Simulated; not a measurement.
# SiF6N2, PBE: a self-consistent calculation at fixed positions

Program: an electronic-structure code (development build), plane waves with its own PAW datasets. The cell is strained, with displaced atoms. It was generated, and needn't be a real material.

## Input

Lengths are in Å, energies in eV and positions fractional. Keys for the starting density, mixing and convergence are left out.

```yaml
crystal:
  lattice:
    - [5.871219, -0.011773, 0.029307]
    - [-2.945805, 4.743942, 0.116117]
    - [0.024269, 0.125047, 4.618052]
  atoms:
    - { symbol: Si, position: [0.020355, 0.002387, 0.99901] }
    - { symbol: F, position: [0.136668, 0.852028, 0.195994] }
    - { symbol: F, position: [0.144206, 0.270264, 0.196273] }
    - { symbol: F, position: [0.723197, 0.856668, 0.20382] }
    - { symbol: F, position: [0.868082, 0.118661, 0.791971] }
    - { symbol: F, position: [0.27978, 0.136115, 0.796636] }
    - { symbol: F, position: [0.884446, 0.744829, 0.789151] }
    - { symbol: "N", position: [0.335631, 0.663204, 0.244669] }
    - { symbol: "N", position: [0.655122, 0.328845, 0.753098] }
kpoints:
  mp_grid: { grid: [4, 4, 4], shift: [0.5, 0.0, 0.5] }
magnetization:
  spin_polarized: false
scf:
  occupations: { method: fermi_dirac, width: 0.042 }
  lower_state_search: "off"
hamiltonian:
  pseudopotentials: { kind: paw }
  xc: pbe
basis:
  ecutwfc: 420
```

## Result

- Free energy: -6240.0580 eV per cell, -693.3398 eV per atom (its zero depends on the PAW datasets)
- Energy extrapolated to zero smearing: -6240.0358 eV per cell
- Valence electrons: 56
- k-points at the start of the run: 32
- Spin: not polarised

Electrons near each atom are the smooth valence density's integral over a sphere (radii in Å: Si 1.40, F 0.96, N 1.02). The spheres may overlap, only waves up to 11 Å⁻¹ are summed, and the values aren't ionic charges.

| Atom | Electrons |
|---|---|
| Si 1 | 9.95 |
| F 2 | 6.79 |
| F 3 | 6.78 |
| F 4 | 6.71 |
| F 5 | 6.77 |
| F 6 | 6.81 |
| F 7 | 6.79 |
| N 8 | 3.98 |
| N 9 | 3.97 |

Long-wave Fourier components of the smooth valence density, as its integral over the cell times exp(-iG·r), in electrons:

| h k l | d, Å | Re | Im |
|---|---|---|---|
| 1 -1 0 | 4.999 | 13.8 | -0.70 |
| 1 0 0 | 4.979 | 12.7 | -1.20 |
| 0 1 0 | 4.733 | 13.6 | 0.90 |
| 0 0 1 | 4.613 | 13.1 | 0.38 |
| 1 0 1 | 3.449 | -5.91 | -0.30 |
| 1 -1 -1 | 3.424 | -6.46 | -0.94 |
| 0 1 1 | 3.397 | 16.5 | 1.78 |
| 1 -1 1 | 3.357 | 16.3 | 0.40 |
| 1 0 -1 | 3.322 | 15.6 | -1.90 |
| 0 1 -1 | 3.217 | -5.97 | -1.56 |
| 2 -1 0 | 2.936 | -0.43 | 0.03 |
| 1 -2 0 | 2.785 | 0.42 | 0.88 |
| 1 1 0 | 2.774 | -0.09 | 1.99 |
| 2 -2 0 | 2.500 | -14.5 | 2.03 |

This state isn't known to be the ground state.
